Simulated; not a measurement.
# S8Co4Nb4, PBE: a self-consistent calculation at fixed positions

Program: an electronic-structure code (development build), plane waves with its own PAW datasets. The cell is a known structure type with other elements put in, at an estimated volume. It was generated, and needn't be a real material.

## Input

Lengths are in Å, energies in eV and positions fractional. Keys for the starting density, mixing and convergence are left out.

```yaml
crystal:
  lattice:
    - [0.0, 5.21958343, 0.0]
    - [3.01353206, 0.0, 0.0]
    - [0.0, 0.0, 14.61270521]
  atoms:
    - { symbol: S, position: [0.33335, 0.99995, 0.153] }
    - { symbol: S, position: [0.83335, 0.49995, 0.153] }
    - { symbol: S, position: [0.16665, 0.49995, 0.653] }
    - { symbol: S, position: [0.66665, 0.99995, 0.653] }
    - { symbol: S, position: [0.33335, 0.99995, 0.347] }
    - { symbol: S, position: [0.83335, 0.49995, 0.347] }
    - { symbol: S, position: [0.1667, 0.5, 0.847] }
    - { symbol: S, position: [0.6667, 0.0, 0.847] }
    - { symbol: Co, position: [0.0, 0.0, 0.0] }
    - { symbol: Co, position: [0.5, 0.5, 0.0] }
    - { symbol: Co, position: [0.0, 0.0, 0.5] }
    - { symbol: Co, position: [0.5, 0.5, 0.5] }
    - { symbol: Nb, position: [0.0, 0.0, 0.25] }
    - { symbol: Nb, position: [0.5, 0.5, 0.25] }
    - { symbol: Nb, position: [0.0, 0.0, 0.75] }
    - { symbol: Nb, position: [0.5, 0.5, 0.75] }
kpoints:
  mp_grid: { grid: [4, 6, 2], shift: [0.5, 0.5, 0.0] }
magnetization:
  spin_polarized: false
scf:
  occupations: { method: fermi_dirac }
hamiltonian:
  pseudopotentials: { kind: paw }
  xc: pbe
basis:
  ecutwfc: 420
```

## Result

- Free energy: -45924.2423 eV per cell, -2870.2651 eV per atom (its zero depends on the PAW datasets)
- Energy extrapolated to zero smearing: -45923.7305 eV per cell
- Valence electrons: 168
- k-points at the start of the run: 24
- Spin: not polarised

Electrons near each atom are the smooth valence density's integral over a sphere (radii in Å: S 1.32, Co 1.39, Nb 1.40). The spheres may overlap, only waves up to 11 Å⁻¹ are summed, and the values aren't ionic charges.

| Atom | Electrons |
|---|---|
| S 1 | 5.94 |
| S 2 | 5.94 |
| S 3 | 5.94 |
| S 4 | 5.94 |
| S 5 | 5.94 |
| S 6 | 5.94 |
| S 7 | 5.94 |
| S 8 | 5.94 |
| Co 9 | 15.97 |
| Co 10 | 15.97 |
| Co 11 | 15.97 |
| Co 12 | 15.97 |
| Nb 13 | 12.67 |
| Nb 14 | 12.67 |
| Nb 15 | 12.67 |
| Nb 16 | 12.67 |

Long-wave Fourier components of the smooth valence density, as its integral over the cell times exp(-iG·r), in electrons:

| h k l | d, Å | Re | Im |
|---|---|---|---|
| 0 0 2 | 7.306 | 3.69 | 0.00 |
| 0 0 4 | 3.653 | 67.3 | 0.00 |
| 1 1 0 | 2.610 | 61.7 | 0.00 |
| 1 -1 0 | 2.610 | 61.7 | 0.00 |
| 2 0 0 | 2.610 | 61.7 | 0.00 |
| 1 1 1 | 2.569 | -11.0 | 0.00 |
| 1 1 -1 | 2.569 | 11.0 | 0.00 |
| 1 -1 1 | 2.569 | -11.0 | 0.00 |
| 1 -1 -1 | 2.569 | 11.0 | 0.00 |
| 2 0 1 | 2.569 | 11.0 | 0.00 |
| 2 0 -1 | 2.569 | -11.0 | 0.00 |
| 1 1 2 | 2.458 | 25.9 | 0.00 |
| 1 1 -2 | 2.458 | 25.9 | 0.00 |
| 1 -1 2 | 2.458 | 25.9 | 0.00 |

This state isn't known to be the ground state.
